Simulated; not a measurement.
# EuRhAl4B2, a composed functional: a self-consistent calculation at fixed positions

Program: an electronic-structure code (development build), plane waves with its own PAW datasets. The cell is a known structure type with other elements put in, at an estimated volume. It was generated, and needn't be a real material.

## Input

Lengths are in Å, energies in eV and positions fractional. Keys for the starting density, mixing and convergence are left out.

```yaml
crystal:
  lattice:
    - [3.983286, 0.0, 0.0]
    - [0.0, 3.983286, 0.0]
    - [0.0, 0.0, 7.906479]
  atoms:
    - { symbol: Eu, position: [0.0, 0.0, 0.5] }
    - { symbol: Rh, position: [0.0, 0.0, 0.0] }
    - { symbol: Al, position: [0.0, 0.5, 0.168] }
    - { symbol: Al, position: [0.5, 0.0, 0.168] }
    - { symbol: Al, position: [0.0, 0.5, 0.832] }
    - { symbol: Al, position: [0.5, 0.0, 0.832] }
    - { symbol: B, position: [0.5, 0.5, 0.3574] }
    - { symbol: B, position: [0.5, 0.5, 0.6426] }
kpoints:
  mp_grid: { grid: [5, 5, 3], shift: [0.0, 0.0, 0.0] }
magnetization:
  spin_polarized: false
scf:
  occupations: { method: fermi_dirac, width: 0.0428 }
  lower_state_search: "off"
hamiltonian:
  pseudopotentials: { kind: paw }
  xc:
    exchange: { pbe: { weight: 1.0, kappa: 0.776, mu: 0.2666 } }
    correlation: pbesol
basis:
  ecutwfc: 420
```

## Result

- Free energy: -17770.5813 eV per cell, -2221.3227 eV per atom (its zero depends on the PAW datasets)
- Energy extrapolated to zero smearing: -17770.4836 eV per cell
- Valence electrons: 52
- k-points at the start of the run: 12
- Spin: not polarised

Electrons near each atom are the smooth valence density's integral over a sphere (radii in Å: Eu 1.40, Rh 1.40, Al 1.40, B 1.15). The spheres may overlap, only waves up to 11 Å⁻¹ are summed, and the values aren't ionic charges.

| Atom | Electrons |
|---|---|
| Eu 1 | 14.72 |
| Rh 2 | 17.04 |
| Al 3 | 2.46 |
| Al 4 | 2.46 |
| Al 5 | 2.46 |
| Al 6 | 2.46 |
| B 7 | 2.48 |
| B 8 | 2.48 |

Long-wave Fourier components of the smooth valence density, as its integral over the cell times exp(-iG·r), in electrons:

| h k l | d, Å | Re | Im |
|---|---|---|---|
| 0 0 1 | 7.907 | 1.81 | 0.00 |
| 0 1 0 | 3.983 | 21.0 | 0.00 |
| 1 0 0 | 3.983 | 21.0 | 0.00 |
| 0 0 2 | 3.953 | 21.6 | 0.00 |
| 0 1 1 | 3.557 | 3.44 | 0.00 |
| 0 1 -1 | 3.557 | 3.44 | 0.00 |
| 1 0 1 | 3.557 | 3.44 | 0.00 |
| 1 0 -1 | 3.557 | 3.44 | 0.00 |
| 1 1 0 | 2.817 | 20.1 | 0.00 |
| 1 -1 0 | 2.817 | 20.1 | 0.00 |
| 0 1 2 | 2.806 | 19.7 | 0.00 |
| 0 1 -2 | 2.806 | 19.7 | 0.00 |
| 1 0 2 | 2.806 | 19.7 | 0.00 |
| 1 0 -2 | 2.806 | 19.7 | 0.00 |

A later search on this cell and these settings reached a state 13 meV per atom lower, so the state above isn't the ground state.
